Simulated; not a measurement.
# N2, r2SCAN: a self-consistent calculation at fixed positions

Program: an electronic-structure code (development build), plane waves with its own PAW datasets. The system is an isolated atom, molecule or cluster in a periodic box.

## Input

Lengths are in Å, energies in eV and positions fractional. Keys for the starting density, mixing and convergence are left out.

```yaml
crystal:
  lattice:
    - [10.865652, 0.0, 0.0]
    - [0.0, 10.865652, 0.0]
    - [0.0, 0.0, 10.865652]
  atoms:
    - { symbol: "N", position: [0.5, 0.5, 0.428776719], spin: 0.5 }
    - { symbol: "N", position: [0.5, 0.5, 0.571223281], spin: 0.5 }
kpoints:
  mp_grid: { grid: [1, 1, 1], shift: [0.0, 0.0, 0.0] }
magnetization:
  spin_polarized: true
scf:
  occupations: { method: gaussian, width: 0.0195 }
hamiltonian:
  pseudopotentials: { kind: paw }
  xc: r2scan
basis:
  ecutwfc: 500
total_charge: 1
```

## Result

- Free energy: -752.0111 eV per cell, -376.0056 eV per atom (its zero depends on the PAW datasets)
- Energy extrapolated to zero smearing: -752.0111 eV per cell
- Valence electrons: 9
- k-points at the start of the run: 1 (the crystal's symmetry wasn't imposed)
- Spin: collinear
- Total spin moment of the cell: about 1.0 μB

Electrons near each atom are the smooth valence density's integral over a sphere (radii in Å: N 1.02). The spheres may overlap, only waves up to 11 Å⁻¹ are summed, and the values aren't ionic charges. The spin moments are the program's own, from other spheres that don't overlap.

| Atom | Electrons | Spin moment, μB |
|---|---|---|
| N 1 | 4.12 | 0.75 |
| N 2 | 4.10 | -0.20 |

Long-wave Fourier components of the smooth valence density, as its integral over the cell times exp(-iG·r), in electrons:

| h k l | d, Å | Re | Im |
|---|---|---|---|
| 0 0 1 | 10.866 | -7.84 | -0.01 |
| 0 1 0 | 10.866 | -8.70 | 0.00 |
| 1 0 0 | 10.866 | -8.74 | 0.00 |
| 0 1 1 | 7.683 | 7.57 | 0.01 |
| 0 1 -1 | 7.683 | 7.57 | -0.01 |
| 1 0 1 | 7.683 | 7.61 | 0.01 |
| 1 0 -1 | 7.683 | 7.61 | -0.01 |
| 1 1 0 | 7.683 | 8.45 | 0.00 |
| 1 -1 0 | 7.683 | 8.45 | 0.00 |
| 1 1 1 | 6.273 | -7.36 | -0.01 |
| 1 1 -1 | 6.273 | -7.36 | 0.01 |
| 1 -1 1 | 6.273 | -7.36 | -0.01 |
| 1 -1 -1 | 6.273 | -7.36 | 0.01 |
| 0 0 2 | 5.433 | 4.90 | 0.02 |

This state isn't known to be the ground state.
